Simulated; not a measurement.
# GeGa, r2SCAN: a self-consistent calculation at fixed positions

Program: an electronic-structure code (development build), plane waves with its own PAW datasets. The system is an isolated atom, molecule or cluster in a periodic box.

## Input

Lengths are in Å, energies in eV and positions fractional. Keys for the starting density, mixing and convergence are left out.

```yaml
crystal:
  lattice:
    - [11.824806, 0.0, 0.0]
    - [0.0, 11.663765, 0.0]
    - [0.0, 0.0, 10.932576]
  atoms:
    - { symbol: Ge, position: [0.485487, 0.915925, 0.317378] }
    - { symbol: Ga, position: [0.50831, 0.748179, 0.182155] }
kpoints:
  mp_grid: { grid: [1, 1, 1], shift: [0.0, 0.0, 0.0] }
magnetization:
  spin_polarized: false
scf:
  occupations: { method: fermi_dirac }
  lower_state_search: "off"
hamiltonian:
  pseudopotentials: { kind: paw }
  xc: r2scan
basis:
  ecutwfc: 500
```

## Result

- Free energy: -8087.9646 eV per cell, -4043.9823 eV per atom (its zero depends on the PAW datasets)
- Energy extrapolated to zero smearing: -8087.7568 eV per cell
- Valence electrons: 27
- k-points at the start of the run: 1
- Spin: not polarised

Electrons near each atom are the smooth valence density's integral over a sphere (radii in Å: Ge 1.40, Ga 1.40). The spheres may overlap, only waves up to 11 Å⁻¹ are summed, and the values aren't ionic charges.

| Atom | Electrons |
|---|---|
| Ge 1 | 12.51 |
| Ga 2 | 11.65 |

Long-wave Fourier components of the smooth valence density, as its integral over the cell times exp(-iG·r), in electrons:

| h k l | d, Å | Re | Im |
|---|---|---|---|
| 1 0 0 | 11.825 | -26.1 | -0.58 |
| 0 1 0 | 11.664 | 11.6 | 19.4 |
| 0 0 1 | 10.933 | -0.40 | -23.7 |
| 1 1 0 | 8.304 | -11.2 | -19.8 |
| 1 -1 0 | 8.304 | -11.2 | 17.7 |
| 1 0 1 | 8.027 | -0.15 | 23.7 |
| 1 0 -1 | 8.027 | 0.88 | -22.2 |
| 0 1 1 | 7.976 | 12.3 | -7.94 |
| 0 1 -1 | 7.976 | -21.7 | 12.5 |
| 1 1 1 | 6.613 | -13.4 | 8.06 |
| 1 1 -1 | 6.613 | 21.5 | -11.7 |
| 1 -1 1 | 6.613 | 20.7 | 12.5 |
| 1 -1 -1 | 6.613 | -10.5 | -7.21 |
| 2 0 0 | 5.912 | 23.7 | 1.05 |

This state isn't known to be the ground state.
